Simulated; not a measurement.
# Sc3Cu3Sn3, a composed functional: a self-consistent calculation at fixed positions

Program: an electronic-structure code (development build), plane waves with its own PAW datasets. The cell is a known structure type with other elements put in, at an estimated volume. It was generated, and needn't be a real material.

## Input

Lengths are in Å, energies in eV and positions fractional. Keys for the starting density, mixing and convergence are left out.

```yaml
crystal:
  lattice:
    - [3.427283, 5.936226, 0.0]
    - [-3.427283, 5.936226, 0.0]
    - [0.0, 0.0, 4.199656]
  atoms:
    - { symbol: Sc, position: [0.5618, 0.4382, 0.5] }
    - { symbol: Sc, position: [0.4382, 0.0, 0.5] }
    - { symbol: Sc, position: [0.0, 0.5618, 0.5] }
    - { symbol: Cu, position: [0.2434, 0.7566, 0.0] }
    - { symbol: Cu, position: [0.7566, 0.0, 0.0] }
    - { symbol: Cu, position: [0.0, 0.2434, 0.0] }
    - { symbol: Sn, position: [0.6667, 0.6666, 0.0] }
    - { symbol: Sn, position: [0.3333, 0.3334, 0.0] }
    - { symbol: Sn, position: [0.0, 0.0, 0.5] }
kpoints:
  mp_grid: { grid: [2, 2, 3], shift: [0, 0, 0] }
magnetization:
  spin_polarized: false
scf:
  occupations: { method: fermi_dirac, width: 0.1257 }
hamiltonian:
  pseudopotentials: { kind: paw }
  xc: { preset: r2scan0, exx: 0.065 }
basis:
  ecutwfc: 500
```

## Result

The hybrid ran on the mesh above. Its free energy and density were then corrected to a 3×3×4 mesh, by adding the change that an r2SCAN run showed between the two meshes.

- Free energy: -44433.7113 eV per cell, -4937.0790 eV per atom (its zero depends on the PAW datasets)
- Valence electrons: 132
- k-points at the start of the run: 6
- Spin: not polarised

Electrons near each atom are the smooth valence density's integral over a sphere (radii in Å: Sc 1.40, Cu 1.40, Sn 1.40). The spheres may overlap, only waves up to 11 Å⁻¹ are summed, and the values aren't ionic charges.

| Atom | Electrons |
|---|---|
| Sc 1 | 9.45 |
| Sc 2 | 9.45 |
| Sc 3 | 9.45 |
| Cu 4 | 18.53 |
| Cu 5 | 18.52 |
| Cu 6 | 18.53 |
| Sn 7 | 12.65 |
| Sn 8 | 12.65 |
| Sn 9 | 12.50 |

Long-wave Fourier components of the smooth valence density, as the integral over the cell of the density times exp(-iG·r), in electrons:

| h k l | d, Å | Re | Im |
|---|---|---|---|
| 0 1 0 | 5.936 | 11.2 | 0.00 |
| 1 0 0 | 5.936 | 11.2 | 0.00 |
| 1 1 0 | 5.936 | 11.2 | 0.00 |
| 0 0 1 | 4.200 | 35.9 | 0.00 |
| 0 1 1 | 3.428 | 4.39 | 0.00 |
| 0 1 -1 | 3.428 | 4.39 | 0.00 |
| 1 1 1 | 3.428 | 4.40 | 0.00 |
| 1 1 -1 | 3.428 | 4.40 | 0.00 |
| 1 0 1 | 3.428 | 4.40 | 0.00 |
| 1 0 -1 | 3.428 | 4.40 | 0.00 |
| 1 2 0 | 3.427 | 5.41 | 19.5 |
| 1 -1 0 | 3.427 | 5.41 | 19.5 |
| 2 1 0 | 3.427 | 5.41 | -19.5 |
| 0 2 0 | 2.968 | 0.51 | 0.00 |

This state isn't known to be the ground state.
